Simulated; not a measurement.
# Te4Sn4, a composed functional: a self-consistent calculation at fixed positions

Program: an electronic-structure code (development build), plane waves with its own PAW datasets. The cell is strained, with displaced atoms. It was generated, and needn't be a real material.

## Input

Lengths are in Å, energies in eV and positions fractional. Keys for the starting density, mixing and convergence are left out.

```yaml
crystal:
  lattice:
    - [-3.126579, 6.254687, 3.115244]
    - [3.172227, -3.141295, 6.304038]
    - [3.122527, 3.118573, 0.013489]
  atoms:
    - { symbol: Te, position: [0.208509, 0.363813, 0.942822] }
    - { symbol: Te, position: [0.213516, 0.89099, 0.37583] }
    - { symbol: Te, position: [0.754931, 0.136422, 0.555848] }
    - { symbol: Te, position: [0.779436, 0.624104, 0.166047] }
    - { symbol: Sn, position: [0.104416, 0.985353, 0.853581] }
    - { symbol: Sn, position: [0.070956, 0.499599, 0.525787] }
    - { symbol: Sn, position: [0.444926, 0.76538, 0.75917] }
    - { symbol: Sn, position: [0.492062, 0.223741, 0.317111] }
kpoints:
  mp_grid: { grid: [3, 3, 4], shift: [0.0, 0.0, 0.5] }
magnetization:
  spin_polarized: false
scf:
  occupations: { method: fermi_dirac }
  lower_state_search: "off"
hamiltonian:
  pseudopotentials: { kind: paw }
  xc: { exchange: rpw86, correlation: pbe }
basis:
  ecutwfc: 420
```

## Result

- Free energy: -52415.4334 eV per cell, -6551.9292 eV per atom (its zero depends on the PAW datasets)
- Energy extrapolated to zero smearing: -52415.3867 eV per cell
- Valence electrons: 120
- k-points at the start of the run: 18
- Spin: not polarised

Electrons near each atom are the smooth valence density's integral over a sphere (radii in Å: Te 1.40, Sn 1.40). The spheres may overlap, only waves up to 11 Å⁻¹ are summed, and the values aren't ionic charges.

| Atom | Electrons |
|---|---|
| Te 1 | 14.24 |
| Te 2 | 14.58 |
| Te 3 | 14.10 |
| Te 4 | 14.00 |
| Sn 5 | 12.66 |
| Sn 6 | 12.27 |
| Sn 7 | 12.09 |
| Sn 8 | 12.17 |

Long-wave Fourier components of the smooth valence density, as its integral over the cell times exp(-iG·r), in electrons:

| h k l | d, Å | Re | Im |
|---|---|---|---|
| 0 1 0 | 7.603 | 4.08 | -1.31 |
| 1 0 0 | 7.211 | 7.01 | -16.9 |
| 1 -1 0 | 5.767 | -8.97 | -6.96 |
| 1 1 0 | 4.823 | -2.24 | -2.42 |
| 1 0 1 | 4.223 | 11.8 | -2.18 |
| 0 0 1 | 4.217 | -9.91 | 0.32 |
| 0 2 0 | 3.801 | -0.21 | 0.31 |
| 0 1 1 | 3.781 | -10.4 | 10.2 |
| 1 -1 1 | 3.766 | -0.41 | -1.12 |
| 1 -2 0 | 3.639 | -10.4 | -13.8 |
| 1 1 1 | 3.622 | -6.83 | -1.44 |
| 2 0 0 | 3.606 | -15.4 | -15.0 |
| 0 1 -1 | 3.601 | -7.58 | -2.26 |
| 2 -1 0 | 3.507 | 4.79 | -3.65 |

This state isn't known to be the ground state.
